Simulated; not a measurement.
# Mg2Dy4B4, PBE: a self-consistent calculation at fixed positions

Program: an electronic-structure code (development build), plane waves with its own PAW datasets. The cell is a known structure type with other elements put in, then strained and with its atoms displaced. It was generated, and needn't be a real material.

## Input

Lengths are in Å, energies in eV and positions fractional. Keys for the starting density, mixing and convergence are left out.

```yaml
crystal:
  lattice:
    - [6.631987, -0.123708, 0.136507]
    - [-0.123708, 6.569176, 0.018462]
    - [0.080138, 0.010838, 4.302556]
  atoms:
    - { symbol: Mg, position: [0.992168, 0.998169, 0.985458] }
    - { symbol: Mg, position: [0.493803, 0.515382, 0.006306] }
    - { symbol: Dy, position: [0.177108, 0.687082, 0.500065] }
    - { symbol: Dy, position: [0.306213, 0.188752, 0.477933] }
    - { symbol: Dy, position: [0.835781, 0.322779, 0.5051] }
    - { symbol: Dy, position: [0.669829, 0.823679, 0.511314] }
    - { symbol: B, position: [0.378899, 0.878373, 0.002562] }
    - { symbol: B, position: [0.117001, 0.381231, 0.026108] }
    - { symbol: B, position: [0.622588, 0.119069, 0.990503] }
    - { symbol: B, position: [0.880945, 0.631547, 0.004809] }
kpoints:
  mp_grid: { grid: [3, 3, 4], shift: [0.0, 0.0, 0.5] }
magnetization:
  spin_polarized: false
scf:
  occupations: { method: fermi_dirac }
  lower_state_search: "off"
hamiltonian:
  pseudopotentials: { kind: paw }
  xc: pbe
basis:
  ecutwfc: 420
```

## Result

- Free energy: -46876.8590 eV per cell, -4687.6859 eV per atom (its zero depends on the PAW datasets)
- Energy extrapolated to zero smearing: -46875.4094 eV per cell
- Valence electrons: 112
- k-points at the start of the run: 18
- Spin: not polarised

Electrons near each atom are the smooth valence density's integral over a sphere (radii in Å: Mg 1.40, Dy 1.40, B 1.15). The spheres may overlap, only waves up to 11 Å⁻¹ are summed, and the values aren't ionic charges.

| Atom | Electrons |
|---|---|
| Mg 1 | 9.09 |
| Mg 2 | 9.04 |
| Dy 3 | 17.94 |
| Dy 4 | 17.91 |
| Dy 5 | 17.92 |
| Dy 6 | 17.91 |
| B 7 | 2.42 |
| B 8 | 2.42 |
| B 9 | 2.37 |
| B 10 | 2.39 |

Long-wave Fourier components of the smooth valence density, as its integral over the cell times exp(-iG·r), in electrons:

| h k l | d, Å | Re | Im |
|---|---|---|---|
| 1 0 0 | 6.625 | 2.36 | -1.67 |
| 0 1 0 | 6.566 | 0.07 | 1.06 |
| 1 -1 0 | 4.754 | 0.99 | 4.27 |
| 1 1 0 | 4.578 | -0.67 | -2.36 |
| 0 0 1 | 4.300 | -37.2 | -0.45 |
| 1 0 1 | 3.673 | -5.39 | 2.60 |
| 0 1 1 | 3.608 | -2.15 | 1.81 |
| 0 1 -1 | 3.587 | 2.62 | 0.11 |
| 1 0 -1 | 3.544 | 1.59 | 0.34 |
| 2 0 0 | 3.312 | -17.0 | -0.14 |
| 0 2 0 | 3.283 | -20.7 | 1.27 |
| 1 -1 1 | 3.227 | 18.8 | -1.94 |
| 1 1 1 | 3.185 | 22.0 | 3.99 |
| 1 -1 -1 | 3.152 | 22.3 | -0.07 |

This state isn't known to be the ground state.
